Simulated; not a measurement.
# LaHg2, PBEsol: a self-consistent calculation at fixed positions

Program: an electronic-structure code (development build), plane waves with its own PAW datasets. The cell is a known structure type with other elements put in, then strained and with its atoms displaced. It was generated, and needn't be a real material.

## Input

Lengths are in Å, energies in eV and positions fractional. Keys for the starting density, mixing and convergence are left out.

```yaml
crystal:
  lattice:
    - [0.065386, 3.482798, 3.43977]
    - [3.402054, 0.109999, 3.395157]
    - [3.481488, 3.517619, 0.030565]
  atoms:
    - { symbol: La, position: [0.053564, 0.980304, 0.983277] }
    - { symbol: Hg, position: [0.254098, 0.245002, 0.246083] }
    - { symbol: Hg, position: [0.74521, 0.791075, 0.701286] }
kpoints:
  mp_grid: { grid: [5, 5, 5], shift: [0.5, 0.5, 0.0] }
magnetization:
  spin_polarized: false
scf:
  occupations: { method: fermi_dirac, width: 0.1283 }
  lower_state_search: "off"
hamiltonian:
  pseudopotentials: { kind: paw }
  xc: pbesol
basis:
  ecutwfc: 420
```

## Result

- Free energy: -33497.2771 eV per cell, -11165.7590 eV per atom (its zero depends on the PAW datasets)
- Energy extrapolated to zero smearing: -33497.2131 eV per cell
- Valence electrons: 51
- k-points at the start of the run: 63
- Spin: not polarised

Electrons near each atom are the smooth valence density's integral over a sphere (radii in Å: La 1.40, Hg 1.40). The spheres may overlap, only waves up to 11 Å⁻¹ are summed, and the values aren't ionic charges.

| Atom | Electrons |
|---|---|
| La 1 | 8.44 |
| Hg 2 | 18.75 |
| Hg 3 | 18.76 |

Long-wave Fourier components of the smooth valence density, as its integral over the cell times exp(-iG·r), in electrons:

| h k l | d, Å | Re | Im |
|---|---|---|---|
| 1 1 1 | 4.026 | 6.65 | -0.60 |
| 0 0 1 | 3.978 | 1.66 | -0.08 |
| 1 0 0 | 3.925 | 4.61 | -1.91 |
| 0 1 0 | 3.858 | 9.86 | 0.21 |
| 1 0 1 | 3.442 | -22.1 | -5.73 |
| 0 1 1 | 3.407 | -22.7 | -0.30 |
| 1 1 0 | 3.401 | -22.3 | 1.98 |
| 1 1 2 | 2.474 | 22.6 | 4.43 |
| 2 1 1 | 2.447 | 22.7 | 0.03 |
| 1 0 -1 | 2.413 | 21.9 | -4.31 |
| 1 2 1 | 2.401 | 22.3 | -1.13 |
| 0 1 -1 | 2.393 | 20.8 | -5.20 |
| 1 -1 0 | 2.372 | 21.4 | 1.15 |
| 2 1 2 | 2.108 | -1.57 | -1.31 |

This state isn't known to be the ground state.
